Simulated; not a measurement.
# Ba2I2F2, a composed functional: a self-consistent calculation at fixed positions

Program: an electronic-structure code (development build), plane waves with its own PAW datasets. The cell is a slab in vacuum. It was generated, and needn't be a real material.

## Input

Lengths are in Å, energies in eV and positions fractional. Keys for the starting density, mixing and convergence are left out.

```yaml
crystal:
  lattice:
    - [4.796892, 0.0, 0.0]
    - [-0.180593, -7.979962, 0.0]
    - [0.0, 0.0, 12.09632]
  atoms:
    - { symbol: Ba, position: [0.228666, 0.174538, 0.292129] }
    - { symbol: Ba, position: [0.738467, 0.828417, 0.101799] }
    - { symbol: I, position: [0.234715, 0.655231, 0.294491] }
    - { symbol: I, position: [0.753274, 0.347277, 0.099377] }
    - { symbol: F, position: [0.72352, 0.001684, 0.293498] }
    - { symbol: F, position: [0.238579, 0.996801, 0.09882] }
kpoints:
  mp_grid: { grid: [4, 3, 1], shift: [0.0, 0.0, 0.0] }
magnetization:
  spin_polarized: false
scf:
  occupations: { method: gaussian, width: 0.0287 }
  lower_state_search: "off"
hamiltonian:
  pseudopotentials: { kind: paw }
  xc:
    exchange: { pbe: { weight: 1.0, kappa: 0.56, mu: 0.2312 } }
    correlation: { pbe: { weight: 1.0, beta: 0.0747 } }
basis:
  ecutwfc: 420
```

## Result

- Free energy: -28546.5192 eV per cell, -4757.7532 eV per atom (its zero depends on the PAW datasets)
- Energy extrapolated to zero smearing: -28546.5192 eV per cell
- Valence electrons: 68
- k-points at the start of the run: 7
- Spin: not polarised

Electrons near each atom are the smooth valence density's integral over a sphere (radii in Å: Ba 1.40, I 1.40, F 0.96). The spheres may overlap, only waves up to 11 Å⁻¹ are summed, and the values aren't ionic charges.

| Atom | Electrons |
|---|---|
| Ba 1 | 7.27 |
| Ba 2 | 7.28 |
| I 3 | 15.10 |
| I 4 | 15.10 |
| F 5 | 6.65 |
| F 6 | 6.65 |

Long-wave Fourier components of the smooth valence density, as its integral over the cell times exp(-iG·r), in electrons:

| h k l | d, Å | Re | Im |
|---|---|---|---|
| 0 0 1 | 12.096 | 17.6 | -50.6 |
| 0 1 0 | 7.980 | 3.37 | 0.15 |
| 0 1 1 | 6.661 | 3.41 | -9.47 |
| 0 1 -1 | 6.661 | -1.53 | -4.10 |
| 0 0 2 | 6.048 | -15.8 | -12.5 |
| 0 1 2 | 4.820 | -9.63 | -7.60 |
| 0 1 -2 | 4.820 | 7.56 | -6.04 |
| 1 0 0 | 4.796 | 1.35 | 0.02 |
| 1 0 1 | 4.458 | -4.55 | 12.3 |
| 1 0 -1 | 4.458 | 4.59 | 14.5 |
| 1 -1 0 | 4.152 | -13.0 | -0.01 |
| 1 1 0 | 4.070 | 10.4 | -0.31 |
| 0 0 3 | 4.032 | 10.3 | -6.57 |
| 0 2 0 | 3.990 | -2.10 | 0.37 |

This state isn't known to be the ground state.
